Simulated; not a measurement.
# Au3LuB, PBE: a self-consistent calculation at fixed positions

Program: an electronic-structure code (development build), plane waves with its own PAW datasets. The cell is a known structure type with other elements put in, at an estimated volume. It was generated, and needn't be a real material.

## Input

Lengths are in Å, energies in eV and positions fractional. Keys for the starting density, mixing and convergence are left out.

```yaml
crystal:
  lattice:
    - [4.38134, 0.0, 0.0]
    - [0.0, 4.38134, 0.0]
    - [0.0, 0.0, 4.38134]
  atoms:
    - { symbol: Au, position: [0.0, 0.5, 0.5] }
    - { symbol: Au, position: [0.5, 0.0, 0.5] }
    - { symbol: Au, position: [0.5, 0.5, 0.0] }
    - { symbol: Lu, position: [0.0, 0.0, 0.0] }
    - { symbol: B, position: [0.5, 0.5, 0.5] }
kpoints:
  mp_grid: { grid: [4, 4, 4], shift: [0.0, 0.0, 0.0] }
magnetization:
  spin_polarized: false
scf:
  occupations: { method: fermi_dirac }
  lower_state_search: "off"
hamiltonian:
  pseudopotentials: { kind: paw }
  xc: pbe
basis:
  ecutwfc: 420
```

## Result

- Free energy: -54337.0440 eV per cell, -10867.4088 eV per atom (its zero depends on the PAW datasets)
- Energy extrapolated to zero smearing: -54336.9995 eV per cell
- Valence electrons: 85
- k-points at the start of the run: 10
- Spin: not polarised

Electrons near each atom are the smooth valence density's integral over a sphere (radii in Å: Au 1.40, Lu 1.40, B 1.15). The spheres may overlap, only waves up to 11 Å⁻¹ are summed, and the values aren't ionic charges.

| Atom | Electrons |
|---|---|
| Au 1 | 18.05 |
| Au 2 | 18.05 |
| Au 3 | 18.05 |
| Lu 4 | 22.77 |
| B 5 | 3.13 |

Long-wave Fourier components of the smooth valence density, as its integral over the cell times exp(-iG·r), in electrons:

| h k l | d, Å | Re | Im |
|---|---|---|---|
| 0 0 1 | 4.381 | 3.35 | 0.00 |
| 0 1 0 | 4.381 | 3.35 | 0.00 |
| 1 0 0 | 4.381 | 3.35 | 0.00 |
| 0 1 1 | 3.098 | 6.79 | 0.00 |
| 0 1 -1 | 3.098 | 6.79 | 0.00 |
| 1 0 1 | 3.098 | 6.79 | 0.00 |
| 1 0 -1 | 3.098 | 6.79 | 0.00 |
| 1 1 0 | 3.098 | 6.79 | 0.00 |
| 1 -1 0 | 3.098 | 6.79 | 0.00 |
| 1 1 1 | 2.530 | 43.8 | 0.00 |
| 1 1 -1 | 2.530 | 43.8 | 0.00 |
| 1 -1 1 | 2.530 | 43.8 | 0.00 |
| 1 -1 -1 | 2.530 | 43.8 | 0.00 |
| 0 0 2 | 2.191 | 38.7 | 0.00 |

This state isn't known to be the ground state.
